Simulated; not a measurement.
# ZrB2, a composed functional: a self-consistent calculation at fixed positions

Program: an electronic-structure code (development build), plane waves with its own PAW datasets. The cell is strained, with displaced atoms. It was generated, and needn't be a real material.

## Input

Lengths are in Å, energies in eV and positions fractional. Keys for the starting density, mixing and convergence are left out.

```yaml
crystal:
  lattice:
    - [1.527072, 2.645809, 0.000652]
    - [-1.527523, 2.64607, 0.000381]
    - [0.000302, 0.000664, 3.404228]
  atoms:
    - { symbol: Zr, position: [0.991301, 0.004007, 0.993227] }
    - { symbol: B, position: [0.328335, 0.331008, 0.494353] }
    - { symbol: B, position: [0.689111, 0.655679, 0.489342] }
kpoints:
  mp_grid: { grid: [7, 7, 5], shift: [0.0, 0.0, 0.5] }
magnetization:
  spin_polarized: false
scf:
  occupations: { method: fermi_dirac }
  lower_state_search: "off"
hamiltonian:
  pseudopotentials: { kind: paw }
  xc: { exchange: r2scan, correlation: pbe }
basis:
  ecutwfc: 500
```

## Result

- Free energy: -4510.7693 eV per cell, -1503.5898 eV per atom (its zero depends on the PAW datasets)
- Energy extrapolated to zero smearing: -4510.7656 eV per cell
- Valence electrons: 18
- k-points at the start of the run: 123
- Spin: not polarised

Electrons near each atom are the smooth valence density's integral over a sphere (radii in Å: Zr 1.40, B 1.15). The spheres may overlap, only waves up to 11 Å⁻¹ are summed, and the values aren't ionic charges.

| Atom | Electrons |
|---|---|
| Zr 1 | 10.64 |
| B 2 | 3.54 |
| B 3 | 3.54 |

Long-wave Fourier components of the smooth valence density, as its integral over the cell times exp(-iG·r), in electrons:

| h k l | d, Å | Re | Im |
|---|---|---|---|
| 0 0 1 | 3.404 | 3.50 | 0.12 |
| 1 1 0 | 2.646 | 3.72 | 0.17 |
| 0 1 0 | 2.646 | 3.79 | -0.18 |
| 1 0 0 | 2.645 | 4.03 | 0.34 |
| 1 1 1 | 2.090 | 4.12 | 0.27 |
| 1 0 1 | 2.089 | 3.96 | 0.32 |
| 0 1 1 | 2.089 | 4.13 | 0.13 |
| 0 1 -1 | 2.089 | 4.08 | -0.23 |
| 1 1 -1 | 2.089 | 4.17 | -0.10 |
| 1 0 -1 | 2.088 | 3.93 | -0.02 |
| 0 0 2 | 1.702 | 2.55 | 0.23 |
| 1 2 0 | 1.528 | 1.61 | 0.01 |
| 2 1 0 | 1.527 | 1.58 | 0.11 |
| 1 -1 0 | 1.527 | 1.58 | 0.10 |

This state isn't known to be the ground state.
